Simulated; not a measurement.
# F6K2Ir, PBE with spin-orbit coupling: a self-consistent calculation at fixed positions

Program: an electronic-structure code (development build), plane waves with its own PAW datasets. The cell matches entry 1531415 of the Crystallography Open Database, at 1.046 times its volume per atom.

## Input

Lengths are in Å, energies in eV and positions fractional. Keys for the starting density, mixing and convergence are left out.

```yaml
crystal:
  lattice:
    - [5.875553, 0.0, 0.0]
    - [-2.937776, 5.08838, 0.0]
    - [0.0, 0.0, 4.720295]
  atoms:
    - { symbol: F, position: [0.1626, 0.8374, 0.226] }
    - { symbol: F, position: [0.1626, 0.3252, 0.226] }
    - { symbol: F, position: [0.6748, 0.8374, 0.226] }
    - { symbol: F, position: [0.8374, 0.1626, 0.774] }
    - { symbol: F, position: [0.3252, 0.1626, 0.774] }
    - { symbol: F, position: [0.8374, 0.6748, 0.774] }
    - { symbol: K, position: [0.3333, 0.6667, 0.7088] }
    - { symbol: K, position: [0.6667, 0.3333, 0.2912] }
    - { symbol: Ir, position: [0.0, 0.0, 0.0] }
kpoints:
  mp_grid: { grid: [4, 4, 4], shift: [0.0, 0.0, 0.5] }
magnetization:
  noncollinear: true
  spin_orbit: true
scf:
  occupations: { method: fermi_dirac }
hamiltonian:
  pseudopotentials: { kind: paw_fr }
  xc: pbe
basis:
  ecutwfc: 420
```

## Result

- Free energy: -19896.5237 eV per cell, -2210.7249 eV per atom (its zero depends on the PAW datasets)
- Energy extrapolated to zero smearing: -19896.4535 eV per cell
- Valence electrons: 77
- k-points at the start of the run: 20
- Spin: spinor wavefunctions, with every site's spin moment under 0.01 μB

Electrons near each atom are the smooth valence density's integral over a sphere (radii in Å: F 0.96, K 1.40, Ir 1.40). The spheres may overlap, only waves up to 11 Å⁻¹ are summed, and the values aren't ionic charges.

| Atom | Electrons |
|---|---|
| F 1 | 6.70 |
| F 2 | 6.70 |
| F 3 | 6.70 |
| F 4 | 6.70 |
| F 5 | 6.70 |
| F 6 | 6.70 |
| K 7 | 7.80 |
| K 8 | 7.80 |
| Ir 9 | 16.32 |

Long-wave Fourier components of the smooth valence density, as its integral over the cell times exp(-iG·r), in electrons:

| h k l | d, Å | Re | Im |
|---|---|---|---|
| 0 1 0 | 5.088 | 14.2 | 0.00 |
| 1 0 0 | 5.088 | 14.2 | 0.00 |
| 1 -1 0 | 5.088 | 14.2 | 0.00 |
| 0 0 1 | 4.720 | 15.4 | 0.00 |
| 1 0 1 | 3.461 | 13.4 | 0.00 |
| 1 0 -1 | 3.461 | 13.3 | 0.00 |
| 0 1 1 | 3.461 | 13.3 | 0.00 |
| 0 1 -1 | 3.461 | 13.4 | 0.00 |
| 1 -1 1 | 3.461 | 13.3 | 0.00 |
| 1 -1 -1 | 3.461 | 13.4 | 0.00 |
| 1 1 0 | 2.938 | 8.64 | 0.00 |
| 1 -2 0 | 2.938 | 8.64 | 0.00 |
| 2 -1 0 | 2.938 | 8.64 | 0.00 |
| 0 2 0 | 2.544 | -10.8 | 0.00 |

A later search on this cell and these settings reached a state 3.1 meV per atom lower, so the state above isn't the ground state.
